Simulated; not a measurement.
# Ba6Pt3, a composed functional: a self-consistent calculation at fixed positions

Program: an electronic-structure code (development build), plane waves with its own PAW datasets. The system is an isolated atom, molecule or cluster in a periodic box.

## Input

Lengths are in Å, energies in eV and positions fractional. Keys for the starting density, mixing and convergence are left out.

```yaml
crystal:
  lattice:
    - [14.593485, 0.0, 0.0]
    - [0.0, 13.834577, 0.0]
    - [0.0, 0.0, 15.37217]
  atoms:
    - { symbol: Ba, position: [0.676359114, 0.38635413, 0.563239265] }
    - { symbol: Ba, position: [0.650290835, 0.65860551, 0.532725014] }
    - { symbol: Ba, position: [0.538297989, 0.552196849, 0.307246685] }
    - { symbol: Ba, position: [0.453461602, 0.43311685, 0.692753315] }
    - { symbol: Ba, position: [0.347618443, 0.34139449, 0.479745916] }
    - { symbol: Pt, position: [0.446436202, 0.644893947, 0.601142271] }
    - { symbol: Pt, position: [0.500118288, 0.497026658, 0.505348025] }
    - { symbol: Ba, position: [0.323640886, 0.612223664, 0.448987852] }
    - { symbol: Pt, position: [0.541727628, 0.350347363, 0.391404677] }
kpoints:
  mp_grid: { grid: [1, 1, 1], shift: [0.0, 0.0, 0.0] }
magnetization:
  spin_polarized: false
scf:
  occupations: { method: fermi_dirac }
  lower_state_search: "off"
hamiltonian:
  pseudopotentials: { kind: paw }
  xc: { exchange: r2scan, correlation: pbesol }
basis:
  ecutwfc: 500
```

## Result

- Free energy: -73493.8515 eV per cell, -8165.9835 eV per atom (its zero depends on the PAW datasets)
- Energy extrapolated to zero smearing: -73493.6720 eV per cell
- Valence electrons: 114
- k-points at the start of the run: 1
- Spin: not polarised

Electrons near each atom are the smooth valence density's integral over a sphere (radii in Å: Ba 1.40, Pt 1.40). The spheres may overlap, only waves up to 11 Å⁻¹ are summed, and the values aren't ionic charges.

| Atom | Electrons |
|---|---|
| Ba 1 | 7.35 |
| Ba 2 | 7.34 |
| Ba 3 | 7.35 |
| Ba 4 | 7.35 |
| Ba 5 | 7.36 |
| Pt 6 | 16.94 |
| Pt 7 | 17.07 |
| Ba 8 | 7.38 |
| Pt 9 | 16.90 |

Long-wave Fourier components of the smooth valence density, as its integral over the cell times exp(-iG·r), in electrons:

| h k l | d, Å | Re | Im |
|---|---|---|---|
| 0 0 1 | 15.372 | -88.7 | 1.35 |
| 1 0 0 | 14.594 | -89.1 | -1.80 |
| 0 1 0 | 13.835 | -80.6 | -1.54 |
| 1 0 1 | 10.584 | 70.4 | 1.32 |
| 1 0 -1 | 10.584 | 64.9 | 1.99 |
| 0 1 1 | 10.283 | 52.5 | -0.58 |
| 0 1 -1 | 10.283 | 71.5 | 1.48 |
| 1 1 0 | 10.040 | 69.1 | 2.84 |
| 1 -1 0 | 10.040 | 59.6 | -0.32 |
| 1 1 1 | 8.406 | -44.0 | -1.31 |
| 1 1 -1 | 8.406 | -59.9 | -2.12 |
| 1 -1 1 | 8.406 | -57.0 | -0.17 |
| 1 -1 -1 | 8.406 | -32.5 | -0.90 |
| 0 0 2 | 7.686 | 40.0 | -2.83 |

This state isn't known to be the ground state.
